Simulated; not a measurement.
# Ag2Mg4Te8, BLYP: a self-consistent calculation at fixed positions

Program: an electronic-structure code (development build), plane waves with its own PAW datasets. The cell is a known structure type with other elements put in, at an estimated volume. It was generated, and needn't be a real material.

## Input

Lengths are in Å, energies in eV and positions fractional. Keys for the starting density, mixing and convergence are left out.

```yaml
crystal:
  lattice:
    - [0.0, 5.766501, 5.766501]
    - [5.766501, 0.0, 5.766501]
    - [5.766501, 5.766501, 0.0]
  atoms:
    - { symbol: Ag, position: [0.125, 0.125, 0.125] }
    - { symbol: Ag, position: [0.875, 0.875, 0.875] }
    - { symbol: Mg, position: [0.5, 0.5, 0.5] }
    - { symbol: Mg, position: [0.0, 0.5, 0.5] }
    - { symbol: Mg, position: [0.5, 0.5, 0.0] }
    - { symbol: Mg, position: [0.5, 0.0, 0.5] }
    - { symbol: Te, position: [0.262, 0.262, 0.262] }
    - { symbol: Te, position: [0.286, 0.738, 0.738] }
    - { symbol: Te, position: [0.262, 0.262, 0.714] }
    - { symbol: Te, position: [0.738, 0.286, 0.738] }
    - { symbol: Te, position: [0.714, 0.262, 0.262] }
    - { symbol: Te, position: [0.738, 0.738, 0.738] }
    - { symbol: Te, position: [0.262, 0.714, 0.262] }
    - { symbol: Te, position: [0.738, 0.738, 0.286] }
kpoints:
  mp_grid: { grid: [3, 3, 3], shift: [0.0, 0.0, 0.0] }
magnetization:
  spin_polarized: false
scf:
  occupations: { method: gaussian, width: 0.057 }
  lower_state_search: "off"
hamiltonian:
  pseudopotentials: { kind: paw }
  xc: blyp
basis:
  ecutwfc: 420
```

## Result

- Free energy: -78899.3546 eV per cell, -5635.6682 eV per atom (its zero depends on the PAW datasets)
- Energy extrapolated to zero smearing: -78899.3389 eV per cell
- Valence electrons: 206
- k-points at the start of the run: 4
- Spin: not polarised

Electrons near each atom are the smooth valence density's integral over a sphere (radii in Å: Ag 1.40, Mg 1.40, Te 1.40). The spheres may overlap, only waves up to 11 Å⁻¹ are summed, and the values aren't ionic charges.

| Atom | Electrons |
|---|---|
| Ag 1 | 18.07 |
| Ag 2 | 18.07 |
| Mg 3 | 9.18 |
| Mg 4 | 9.18 |
| Mg 5 | 9.18 |
| Mg 6 | 9.18 |
| Te 7 | 14.21 |
| Te 8 | 14.21 |
| Te 9 | 14.21 |
| Te 10 | 14.21 |
| Te 11 | 14.21 |
| Te 12 | 14.21 |
| Te 13 | 14.21 |
| Te 14 | 14.21 |

Long-wave Fourier components of the smooth valence density, as its integral over the cell times exp(-iG·r), in electrons:

| h k l | d, Å | Re | Im |
|---|---|---|---|
| 0 0 1 | 6.659 | -6.33 | 0.00 |
| 0 1 0 | 6.659 | -6.33 | 0.00 |
| 1 0 0 | 6.659 | -6.33 | 0.00 |
| 1 1 1 | 6.659 | 6.33 | 0.00 |
| 0 1 -1 | 4.077 | 32.0 | 0.00 |
| 1 0 -1 | 4.077 | 32.0 | 0.00 |
| 1 1 2 | 4.077 | -32.0 | 0.00 |
| 1 2 1 | 4.077 | -32.0 | 0.00 |
| 1 -1 0 | 4.077 | 32.0 | 0.00 |
| 2 1 1 | 4.077 | -32.0 | 0.00 |
| 1 1 -1 | 3.477 | 31.4 | 0.00 |
| 1 2 0 | 3.477 | -31.4 | 0.00 |
| 2 1 0 | 3.477 | -31.4 | 0.00 |
| 2 2 1 | 3.477 | -31.4 | 0.00 |

This state isn't known to be the ground state.
